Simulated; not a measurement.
# Pd4Ca2, a composed functional: a self-consistent calculation at fixed positions

Program: an electronic-structure code (development build), plane waves with its own PAW datasets. The cell is a known structure type with other elements put in, at an estimated volume. It was generated, and needn't be a real material.

## Input

Lengths are in Å, energies in eV and positions fractional. Keys for the starting density, mixing and convergence are left out.

```yaml
crystal:
  lattice:
    - [0.0, 4.438816, 0.0]
    - [3.442928, -2.219408, 3.860252]
    - [3.442928, 2.219408, -3.860252]
  atoms:
    - { symbol: Pd, position: [0.33, 0.28, 0.12] }
    - { symbol: Pd, position: [0.33, 0.88, 0.72] }
    - { symbol: Pd, position: [0.67, 0.12, 0.28] }
    - { symbol: Pd, position: [0.67, 0.72, 0.88] }
    - { symbol: Ca, position: [0.895, 0.645, 0.355] }
    - { symbol: Ca, position: [0.105, 0.355, 0.645] }
kpoints:
  mp_grid: { grid: [3, 2, 2], shift: [0, 0, 0] }
magnetization:
  spin_polarized: false
scf:
  occupations: { method: cold, width: 0.013 }
hamiltonian:
  pseudopotentials: { kind: paw }
  xc:
    exchange: pbe
    correlation: pbe
    exx: [{ coeff: 0.217, omega: 0.405 }, { coeff: 0.08 }]
basis:
  ecutwfc: 420
```

## Result

The hybrid ran on the mesh above. Its free energy and density were then corrected to a 5×4×4 mesh, by adding the change that a PBE run showed between the two meshes.

- Free energy: -31536.6685 eV per cell, -5256.1114 eV per atom (its zero depends on the PAW datasets)
- Valence electrons: 92
- k-points at the start of the run: 6
- Spin: not polarised

Electrons near each atom are the smooth valence density's integral over a sphere (radii in Å: Pd 1.40, Ca 1.40). The spheres may overlap, only waves up to 11 Å⁻¹ are summed, and the values aren't ionic charges.

| Atom | Electrons |
|---|---|
| Pd 1 | 17.42 |
| Pd 2 | 17.42 |
| Pd 3 | 17.42 |
| Pd 4 | 17.42 |
| Ca 5 | 8.56 |
| Ca 6 | 8.56 |

Long-wave Fourier components of the smooth valence density, as the integral over the cell of the density times exp(-iG·r), in electrons:

| h k l | d, Å | Re | Im |
|---|---|---|---|
| 0 0 1 | 5.139 | 7.07 | 0.00 |
| 0 1 0 | 5.139 | 7.07 | 0.00 |
| 0 1 -1 | 3.860 | 26.2 | 0.00 |
| 1 0 0 | 3.848 | -15.9 | 0.00 |
| 1 -1 1 | 3.848 | 15.9 | 0.00 |
| 0 1 1 | 3.443 | -29.4 | 0.00 |
| 1 0 -1 | 2.683 | -20.8 | 0.00 |
| 1 -1 2 | 2.683 | 20.8 | 0.00 |
| 1 1 0 | 2.683 | -20.8 | 0.00 |
| 1 -2 1 | 2.683 | 20.8 | 0.00 |
| 0 0 2 | 2.569 | -20.2 | 0.00 |
| 0 2 0 | 2.569 | -20.2 | 0.00 |
| 1 0 2 | 2.566 | -23.5 | 0.00 |
| 1 1 1 | 2.566 | 23.5 | 0.00 |

This state isn't known to be the ground state.
